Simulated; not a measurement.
# Tl2HgGeNi4, PBE: a self-consistent calculation at fixed positions

Program: an electronic-structure code (development build), plane waves with its own PAW datasets. The cell is a known structure type with other elements put in, then strained and with its atoms displaced. It was generated, and needn't be a real material.

## Input

Lengths are in Å, energies in eV and positions fractional. Keys for the starting density, mixing and convergence are left out.

```yaml
crystal:
  lattice:
    - [-3.679167, 3.510521, 2.970231]
    - [3.605136, -3.535633, 2.912393]
    - [3.632371, 3.488837, -2.999922]
  atoms:
    - { symbol: Tl, position: [0.488068, 0.978657, 0.497098] }
    - { symbol: Tl, position: [0.930579, 0.470295, 0.466234] }
    - { symbol: Hg, position: [0.499899, 0.491878, 0.001199] }
    - { symbol: Ge, position: [0.027509, 0.01597, 0.0236] }
    - { symbol: Ni, position: [0.4073, 0.381602, 0.357465] }
    - { symbol: Ni, position: [0.599004, 0.937696, 0.011994] }
    - { symbol: Ni, position: [0.023928, 0.004894, 0.661374] }
    - { symbol: Ni, position: [0.926915, 0.588523, 0.969302] }
kpoints:
  mp_grid: { grid: [4, 4, 4], shift: [0.5, 0.0, 0.5] }
magnetization:
  spin_polarized: false
scf:
  occupations: { method: gaussian, width: 0.0109 }
  lower_state_search: "off"
hamiltonian:
  pseudopotentials: { kind: paw }
  xc: pbe
basis:
  ecutwfc: 420
```

## Result

- Free energy: -64350.4791 eV per cell, -8043.8099 eV per atom (its zero depends on the PAW datasets)
- Energy extrapolated to zero smearing: -64350.4790 eV per cell
- Valence electrons: 132
- k-points at the start of the run: 32
- Spin: not polarised

Electrons near each atom are the smooth valence density's integral over a sphere (radii in Å: Tl 1.40, Hg 1.40, Ge 1.40, Ni 1.38). The spheres may overlap, only waves up to 11 Å⁻¹ are summed, and the values aren't ionic charges.

| Atom | Electrons |
|---|---|
| Tl 1 | 11.30 |
| Tl 2 | 11.35 |
| Hg 3 | 18.87 |
| Ge 4 | 13.77 |
| Ni 5 | 17.78 |
| Ni 6 | 17.54 |
| Ni 7 | 17.63 |
| Ni 8 | 17.60 |

Long-wave Fourier components of the smooth valence density, as its integral over the cell times exp(-iG·r), in electrons:

| h k l | d, Å | Re | Im |
|---|---|---|---|
| 1 -1 0 | 5.064 | 23.7 | -8.16 |
| 0 0 1 | 4.997 | 21.9 | -1.24 |
| 1 0 -1 | 4.620 | 2.36 | -6.54 |
| 0 1 -1 | 4.522 | 5.11 | 0.60 |
| 0 1 0 | 4.509 | 1.04 | 0.70 |
| 1 0 0 | 4.483 | -1.65 | 6.42 |
| 1 -1 -1 | 3.618 | 6.20 | 2.28 |
| 1 -1 1 | 3.499 | 10.6 | 2.85 |
| 1 1 -1 | 2.941 | -13.0 | -6.17 |
| 2 -1 -1 | 2.854 | -4.90 | -38.6 |
| 1 0 -2 | 2.839 | -9.90 | 32.9 |
| 1 -2 0 | 2.811 | 0.49 | 38.5 |
| 2 -1 0 | 2.792 | -2.74 | -40.7 |
| 0 1 -2 | 2.787 | -11.0 | 43.9 |

This state isn't known to be the ground state.
